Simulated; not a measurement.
# OCH2, PBE: a self-consistent calculation at fixed positions

Program: an electronic-structure code (development build), plane waves with its own PAW datasets. The system is an isolated atom, molecule or cluster in a periodic box.

## Input

Lengths are in Å, energies in eV and positions fractional. Keys for the starting density, mixing and convergence are left out.

```yaml
crystal:
  lattice:
    - [8.945213, 0.0, 0.0]
    - [0.0, 7.302108, 0.0]
    - [0.0, 0.0, 8.875533]
  atoms:
    - { symbol: O, position: [0.39256809, 0.480902929, 0.604349928] }
    - { symbol: C, position: [0.49375258, 0.507889905, 0.511559868] }
    - { symbol: H, position: [0.466938407, 0.519097071, 0.395650072] }
    - { symbol: H, position: [0.60743191, 0.519041885, 0.550191758] }
kpoints:
  mp_grid: { grid: [1, 1, 1], shift: [0.0, 0.0, 0.0] }
magnetization:
  spin_polarized: false
scf:
  occupations: { method: fermi_dirac }
  lower_state_search: "off"
hamiltonian:
  pseudopotentials: { kind: paw }
  xc: pbe
basis:
  ecutwfc: 420
```

## Result

- Free energy: -848.7821 eV per cell, -212.1955 eV per atom (its zero depends on the PAW datasets)
- Energy extrapolated to zero smearing: -848.7821 eV per cell
- Valence electrons: 12
- k-points at the start of the run: 1
- Spin: not polarised

Electrons near each atom are the smooth valence density's integral over a sphere (radii in Å: O 0.95, C 1.06, H 0.66). The spheres may overlap, only waves up to 11 Å⁻¹ are summed, and the values aren't ionic charges.

| Atom | Electrons |
|---|---|
| O 1 | 5.85 |
| C 2 | 4.98 |
| H 3 | 0.92 |
| H 4 | 0.90 |

Long-wave Fourier components of the smooth valence density, as its integral over the cell times exp(-iG·r), in electrons:

| h k l | d, Å | Re | Im |
|---|---|---|---|
| 1 0 0 | 8.945 | -9.85 | -3.55 |
| 0 0 1 | 8.876 | -9.89 | 3.68 |
| 0 1 0 | 7.302 | -11.1 | -0.33 |
| 1 0 1 | 6.300 | 10.2 | -0.07 |
| 1 0 -1 | 6.300 | 6.22 | 5.32 |
| 1 1 0 | 5.657 | 8.63 | 3.50 |
| 1 -1 0 | 5.657 | 9.58 | 3.11 |
| 0 1 1 | 5.639 | 9.60 | -3.22 |
| 0 1 -1 | 5.639 | 8.71 | 3.63 |
| 1 1 1 | 4.770 | -9.39 | -0.32 |
| 1 1 -1 | 4.770 | -5.03 | -4.78 |
| 1 -1 1 | 4.770 | -9.44 | 0.44 |
| 1 -1 -1 | 4.770 | -6.45 | -5.14 |
| 2 0 0 | 4.473 | 4.99 | 4.93 |

This state isn't known to be the ground state.
